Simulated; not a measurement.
# ThCl6Cs2, a composed functional: a self-consistent calculation at fixed positions

Program: an electronic-structure code (development build), plane waves with its own PAW datasets. The cell matches entry 2310668 of the Crystallography Open Database, at 0.992 times its volume per atom.

## Input

Lengths are in Å, energies in eV and positions fractional. Keys for the starting density, mixing and convergence are left out.

```yaml
crystal:
  lattice:
    - [7.592266, 0.0, 0.0]
    - [-3.796133, 6.575097, 0.0]
    - [0.0, 0.0, 6.020764]
  atoms:
    - { symbol: Th, position: [0.0, 0.0, 0.0] }
    - { symbol: Cl, position: [0.178, 0.822, 0.256] }
    - { symbol: Cl, position: [0.178, 0.356, 0.256] }
    - { symbol: Cl, position: [0.644, 0.822, 0.256] }
    - { symbol: Cl, position: [0.822, 0.178, 0.744] }
    - { symbol: Cl, position: [0.356, 0.178, 0.744] }
    - { symbol: Cl, position: [0.822, 0.644, 0.744] }
    - { symbol: Cs, position: [0.3333, 0.6667, 0.75] }
    - { symbol: Cs, position: [0.6667, 0.3333, 0.25] }
kpoints:
  mp_grid: { grid: [2, 2, 2], shift: [0, 0, 0] }
magnetization:
  spin_polarized: false
scf:
  occupations: { method: fermi_dirac, width: 0.0869 }
hamiltonian:
  pseudopotentials: { kind: paw }
  xc: { preset: r2scan0, exx: 0.155 }
basis:
  ecutwfc: 500
```

## Result

The hybrid ran on the mesh above. Its free energy and density were then corrected to a 3×3×3 mesh, by adding the change that an r2SCAN run showed between the two meshes.

- Free energy: -31137.2088 eV per cell, -3459.6899 eV per atom (its zero depends on the PAW datasets)
- Valence electrons: 72
- k-points at the start of the run: 6
- Spin: not polarised

Electrons near each atom are the smooth valence density's integral over a sphere (radii in Å: Th 1.40, Cl 1.28, Cs 1.40). The spheres may overlap, only waves up to 11 Å⁻¹ are summed, and the values aren't ionic charges.

| Atom | Electrons |
|---|---|
| Th 1 | 8.29 |
| Cl 2 | 6.23 |
| Cl 3 | 6.23 |
| Cl 4 | 6.23 |
| Cl 5 | 6.23 |
| Cl 6 | 6.23 |
| Cl 7 | 6.23 |
| Cs 8 | 6.67 |
| Cs 9 | 6.67 |

Long-wave Fourier components of the smooth valence density, as its integral over the cell times exp(-iG·r), in electrons:

| h k l | d, Å | Re | Im |
|---|---|---|---|
| 1 0 0 | 6.575 | 5.18 | 0.00 |
| 0 1 0 | 6.575 | 5.18 | 0.00 |
| 1 -1 0 | 6.575 | 5.17 | 0.00 |
| 0 0 1 | 6.021 | 7.07 | 0.00 |
| 0 1 1 | 4.440 | 7.91 | 0.00 |
| 0 1 -1 | 4.440 | 4.88 | 0.00 |
| 1 0 1 | 4.440 | 4.88 | 0.00 |
| 1 0 -1 | 4.440 | 7.91 | 0.00 |
| 1 -1 1 | 4.440 | 7.91 | 0.00 |
| 1 -1 -1 | 4.440 | 4.88 | 0.00 |
| 1 1 0 | 3.796 | 5.28 | 0.00 |
| 2 -1 0 | 3.796 | 5.28 | 0.00 |
| 1 -2 0 | 3.796 | 5.28 | 0.00 |
| 2 0 0 | 3.288 | -10.9 | 0.00 |

This state isn't known to be the ground state.
